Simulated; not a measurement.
# Sr2ZrO4, a composed functional: a self-consistent calculation at fixed positions

Program: an electronic-structure code (development build), plane waves with its own PAW datasets. The cell is disordered. It was generated, and needn't be a real material.

## Input

Lengths are in Å, energies in eV and positions fractional. Keys for the starting density, mixing and convergence are left out.

```yaml
crystal:
  lattice:
    - [6.100131, -0.176646, -0.87673]
    - [0.319316, 3.824027, -0.304166]
    - [-0.594937, 0.569064, 4.607285]
  atoms:
    - { symbol: Sr, position: [0.074418, 0.239295, 0.789475] }
    - { symbol: Sr, position: [0.91382, 0.757924, 0.231375] }
    - { symbol: Zr, position: [0.528513, 0.023834, 0.672674] }
    - { symbol: O, position: [0.511059, 0.715167, 0.098813] }
    - { symbol: O, position: [0.671729, 0.515445, 0.523137] }
    - { symbol: O, position: [0.187404, 0.219932, 0.329517] }
    - { symbol: O, position: [0.39691, 0.38444, 0.221611] }
kpoints:
  mp_grid: { grid: [3, 5, 4], shift: [0.0, 0.0, 0.0] }
magnetization:
  spin_polarized: false
scf:
  occupations: { method: fermi_dirac }
  lower_state_search: "off"
hamiltonian:
  pseudopotentials: { kind: paw }
  xc:
    exchange: { pbe: { weight: 1.0, kappa: 0.531, mu: 0.2406 } }
    correlation: pbe
basis:
  ecutwfc: 420
```

## Result

- Free energy: -13552.4614 eV per cell, -1936.0659 eV per atom (its zero depends on the PAW datasets)
- Energy extrapolated to zero smearing: -13552.4030 eV per cell
- Valence electrons: 56
- k-points at the start of the run: 31
- Spin: not polarised

Electrons near each atom are the smooth valence density's integral over a sphere (radii in Å: Sr 1.40, Zr 1.40, O 0.95). The spheres may overlap, only waves up to 11 Å⁻¹ are summed, and the values aren't ionic charges.

| Atom | Electrons |
|---|---|
| Sr 1 | 8.30 |
| Sr 2 | 8.27 |
| Zr 3 | 9.89 |
| O 4 | 5.56 |
| O 5 | 5.59 |
| O 6 | 5.68 |
| O 7 | 5.54 |

Long-wave Fourier components of the smooth valence density, as its integral over the cell times exp(-iG·r), in electrons:

| h k l | d, Å | Re | Im |
|---|---|---|---|
| 1 0 0 | 5.920 | -6.25 | -0.91 |
| 0 0 1 | 4.501 | -3.95 | -4.83 |
| 1 0 -1 | 4.171 | 5.18 | -1.62 |
| 0 1 0 | 3.836 | -0.76 | -3.89 |
| 1 1 0 | 3.338 | -11.3 | -5.28 |
| 1 0 1 | 3.189 | -1.99 | -3.95 |
| 1 -1 0 | 3.113 | 11.8 | 1.48 |
| 0 1 1 | 2.998 | 5.76 | 12.1 |
| 2 0 0 | 2.960 | 10.0 | -4.95 |
| 2 0 -1 | 2.856 | -4.43 | 2.16 |
| 0 1 -1 | 2.848 | -4.93 | -2.79 |
| 1 1 -1 | 2.832 | -3.66 | 2.90 |
| 1 -1 -1 | 2.816 | 4.76 | 20.1 |
| 1 1 1 | 2.552 | 7.56 | -0.52 |

This state isn't known to be the ground state.
